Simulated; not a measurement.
# Rb2KF6V, r2SCAN +U: a self-consistent calculation at fixed positions

Program: an electronic-structure code (development build), plane waves with its own PAW datasets. The cell is strained, with displaced atoms. It was generated, and needn't be a real material.

## Input

Lengths are in Å, energies in eV and positions fractional. Keys for the starting density, mixing and convergence are left out.

```yaml
crystal:
  lattice:
    - [0.088802, 4.320042, 4.586847]
    - [4.533862, 0.172123, 4.503526]
    - [4.566748, 4.269607, 0.139237]
  atoms:
    - { symbol: Rb, position: [0.243366, 0.267186, 0.252267] }
    - { symbol: Rb, position: [0.749854, 0.77214, 0.709121] }
    - { symbol: K, position: [0.5218, 0.498511, 0.47166] }
    - { symbol: F, position: [0.802254, 0.27793, 0.179245] }
    - { symbol: F, position: [0.241736, 0.757979, 0.18751] }
    - { symbol: F, position: [0.226283, 0.724109, 0.823631] }
    - { symbol: F, position: [0.76591, 0.218562, 0.823348] }
    - { symbol: F, position: [0.240458, 0.26348, 0.783989] }
    - { symbol: F, position: [0.762178, 0.83334, 0.224846] }
    - { symbol: V, position: [0.986713, 0.014287, 0.008101] }
kpoints:
  mp_grid: { grid: [4, 4, 4], shift: [0.0, 0.0, 0.0] }
magnetization:
  spin_polarized: true
scf:
  occupations: { method: fermi_dirac }
hamiltonian:
  pseudopotentials: { kind: paw }
  xc: r2scan
  hubbard:
    projectors: all-electron-ortho-atomic
    sites: [{ species: V, l: d, u_eff: 5.69 }]
basis:
  ecutwfc: 500
```

## Result

- Free energy: -15884.3252 eV per cell, -1588.4325 eV per atom (its zero depends on the PAW datasets)
- Energy extrapolated to zero smearing: -15884.3252 eV per cell
- Valence electrons: 82
- k-points at the start of the run: 36
- Spin: collinear
- Total spin moment of the cell: about 2.0 μB

Electrons near each atom are the smooth valence density's integral over a sphere (radii in Å: Rb 1.40, K 1.40, F 0.96, V 1.40). The spheres may overlap, only waves up to 11 Å⁻¹ are summed, and the values aren't ionic charges. The spin moments are the program's own, from other spheres that don't overlap.

| Atom | Electrons | Spin moment, μB |
|---|---|---|
| Rb 1 | 7.46 | 0.00 |
| Rb 2 | 7.45 | 0.00 |
| K 3 | 7.98 | 0.00 |
| F 4 | 6.77 | 0.01 |
| F 5 | 6.80 | 0.00 |
| F 6 | 6.73 | 0.00 |
| F 7 | 6.86 | 0.01 |
| F 8 | 6.72 | -0.01 |
| F 9 | 6.81 | 0.00 |
| V 10 | 13.34 | 1.39 |

Eigenvalues of the Hubbard occupation matrices (spin up; spin down):

- V 10 3d: 0.10 0.15 0.23 0.99 0.99; 0.05 0.07 0.09 0.13 0.19

Long-wave Fourier components of the smooth valence density, as its integral over the cell times exp(-iG·r), in electrons:

| h k l | d, Å | Re | Im |
|---|---|---|---|
| 1 1 1 | 5.226 | 11.5 | -1.43 |
| 1 0 0 | 5.088 | 8.73 | 1.39 |
| 0 0 1 | 5.007 | 15.5 | -2.24 |
| 0 1 0 | 4.952 | 5.64 | -1.74 |
| 0 1 1 | 4.504 | 16.4 | -3.67 |
| 1 1 0 | 4.471 | 17.4 | 3.64 |
| 1 0 1 | 4.204 | 18.7 | -2.12 |
| 1 2 1 | 3.191 | 13.6 | 6.97 |
| 1 0 -1 | 3.155 | 13.0 | -0.78 |
| 2 1 1 | 3.144 | 12.7 | 1.89 |
| 1 1 2 | 3.116 | 14.6 | -1.34 |
| 1 -1 0 | 3.032 | 10.1 | 7.11 |
| 0 1 -1 | 2.987 | 11.0 | -1.35 |
| 1 2 2 | 2.740 | 5.63 | -2.75 |

This state isn't known to be the ground state.
